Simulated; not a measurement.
# Pb2F2Br2, a composed functional: a self-consistent calculation at fixed positions

Program: an electronic-structure code (development build), plane waves with its own PAW datasets. The cell is strained, with displaced atoms. It was generated, and needn't be a real material.

## Input

Lengths are in Å, energies in eV and positions fractional. Keys for the starting density, mixing and convergence are left out.

```yaml
crystal:
  lattice:
    - [4.216149, -0.006266, -0.099646]
    - [-0.006266, 4.245483, -0.02053]
    - [-0.180935, -0.037279, 7.426857]
  atoms:
    - { symbol: Pb, position: [0.008869, 0.544154, 0.183594] }
    - { symbol: Pb, position: [0.533902, 0.988125, 0.804068] }
    - { symbol: F, position: [0.992547, 0.997092, 0.005921] }
    - { symbol: F, position: [0.513841, 0.482324, 0.025553] }
    - { symbol: Br, position: [0.043471, 0.532475, 0.641608] }
    - { symbol: Br, position: [0.522484, 0.049729, 0.348238] }
kpoints:
  mp_grid: { grid: [4, 4, 3], shift: [0.5, 0.5, 0.0] }
magnetization:
  spin_polarized: false
scf:
  occupations: { method: fermi_dirac }
  lower_state_search: "off"
hamiltonian:
  pseudopotentials: { kind: paw }
  xc: { exchange: slater, correlation: vwn5 }
basis:
  ecutwfc: 420
```

## Result

- Free energy: -30186.6988 eV per cell, -5031.1165 eV per atom (its zero depends on the PAW datasets)
- Energy extrapolated to zero smearing: -30186.6988 eV per cell
- Valence electrons: 56
- k-points at the start of the run: 24
- Spin: not polarised

Electrons near each atom are the smooth valence density's integral over a sphere (radii in Å: Pb 1.40, F 0.96, Br 1.40). The spheres may overlap, only waves up to 11 Å⁻¹ are summed, and the values aren't ionic charges.

| Atom | Electrons |
|---|---|
| Pb 1 | 11.80 |
| Pb 2 | 11.75 |
| F 3 | 6.66 |
| F 4 | 6.65 |
| Br 5 | 6.03 |
| Br 6 | 6.04 |

Long-wave Fourier components of the smooth valence density, as its integral over the cell times exp(-iG·r), in electrons:

| h k l | d, Å | Re | Im |
|---|---|---|---|
| 0 0 1 | 7.420 | 15.1 | -1.28 |
| 0 1 0 | 4.245 | 0.27 | 2.33 |
| 1 0 0 | 4.213 | 0.08 | 1.73 |
| 1 0 -1 | 3.741 | 1.52 | 11.1 |
| 0 0 2 | 3.710 | -3.44 | -3.45 |
| 0 1 -1 | 3.701 | -0.05 | -10.0 |
| 0 1 1 | 3.669 | -0.29 | 11.6 |
| 1 0 1 | 3.590 | -0.18 | -7.78 |
| 1 -1 0 | 2.995 | -9.18 | -0.73 |
| 1 1 0 | 2.985 | -8.45 | 6.48 |
| 1 0 -2 | 2.853 | 3.28 | 13.0 |
| 1 1 -1 | 2.810 | 7.03 | 1.76 |
| 0 1 -2 | 2.808 | -2.99 | -17.2 |
| 1 -1 -1 | 2.804 | 12.3 | 0.33 |

This state isn't known to be the ground state.
